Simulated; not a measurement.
# Cd2FP2, r2SCAN: a self-consistent calculation at fixed positions

Program: an electronic-structure code (development build), plane waves with its own PAW datasets. The cell is a known structure type with other elements put in, at an estimated volume, with no exact symmetry. It was generated, and needn't be a real material.

## Input

Lengths are in Å, energies in eV and positions fractional. Keys for the starting density, mixing and convergence are left out.

```yaml
crystal:
  lattice:
    - [2.12845294, 3.5277711, -0.01888725]
    - [-2.05300359, 3.48421067, 0.08040232]
    - [-0.16322283, 0.05838447, 6.43512765]
  atoms:
    - { symbol: Cd, position: [0.332183, 0.317303, 0.63742] }
    - { symbol: Cd, position: [0.667613, 0.611941, 0.353606] }
    - { symbol: F, position: [0.9999, 0.984135, 0.998597] }
    - { symbol: P, position: [0.323519, 0.347613, 0.252933] }
    - { symbol: P, position: [0.687486, 0.658815, 0.772583] }
kpoints:
  mp_grid: { grid: [5, 5, 3], shift: [0.0, 0.5, 0.5] }
magnetization:
  spin_polarized: false
scf:
  occupations: { method: gaussian, width: 0.0591 }
  lower_state_search: "off"
hamiltonian:
  pseudopotentials: { kind: paw }
  xc: r2scan
basis:
  ecutwfc: 500
```

## Result

- Free energy: -18860.4361 eV per cell, -3772.0872 eV per atom (its zero depends on the PAW datasets)
- Energy extrapolated to zero smearing: -18860.4331 eV per cell
- Valence electrons: 57
- k-points at the start of the run: 38
- Spin: not polarised

Electrons near each atom are the smooth valence density's integral over a sphere (radii in Å: Cd 1.40, F 0.96, P 1.39). The spheres may overlap, only waves up to 11 Å⁻¹ are summed, and the values aren't ionic charges.

| Atom | Electrons |
|---|---|
| Cd 1 | 18.99 |
| Cd 2 | 19.04 |
| F 3 | 6.60 |
| P 4 | 4.52 |
| P 5 | 4.23 |

Long-wave Fourier components of the smooth valence density, as its integral over the cell times exp(-iG·r), in electrons:

| h k l | d, Å | Re | Im |
|---|---|---|---|
| 0 0 1 | 6.429 | -15.4 | -0.63 |
| 1 0 0 | 3.623 | -10.8 | 0.01 |
| 0 1 0 | 3.554 | -14.1 | -3.35 |
| 1 1 0 | 3.505 | -7.87 | -1.83 |
| 0 0 2 | 3.214 | -4.08 | 0.39 |
| 1 0 -1 | 3.202 | -1.02 | 0.37 |
| 0 1 1 | 3.180 | 29.4 | 7.87 |
| 1 0 1 | 3.112 | 29.4 | 1.24 |
| 1 1 1 | 3.102 | -3.67 | -2.99 |
| 1 1 -1 | 3.054 | 28.2 | 5.50 |
| 0 1 -1 | 3.045 | 2.03 | -0.64 |
| 0 1 2 | 2.447 | -8.69 | -3.75 |
| 1 0 -2 | 2.445 | 27.4 | -1.16 |
| 1 1 2 | 2.391 | 26.8 | 6.47 |

This state isn't known to be the ground state.
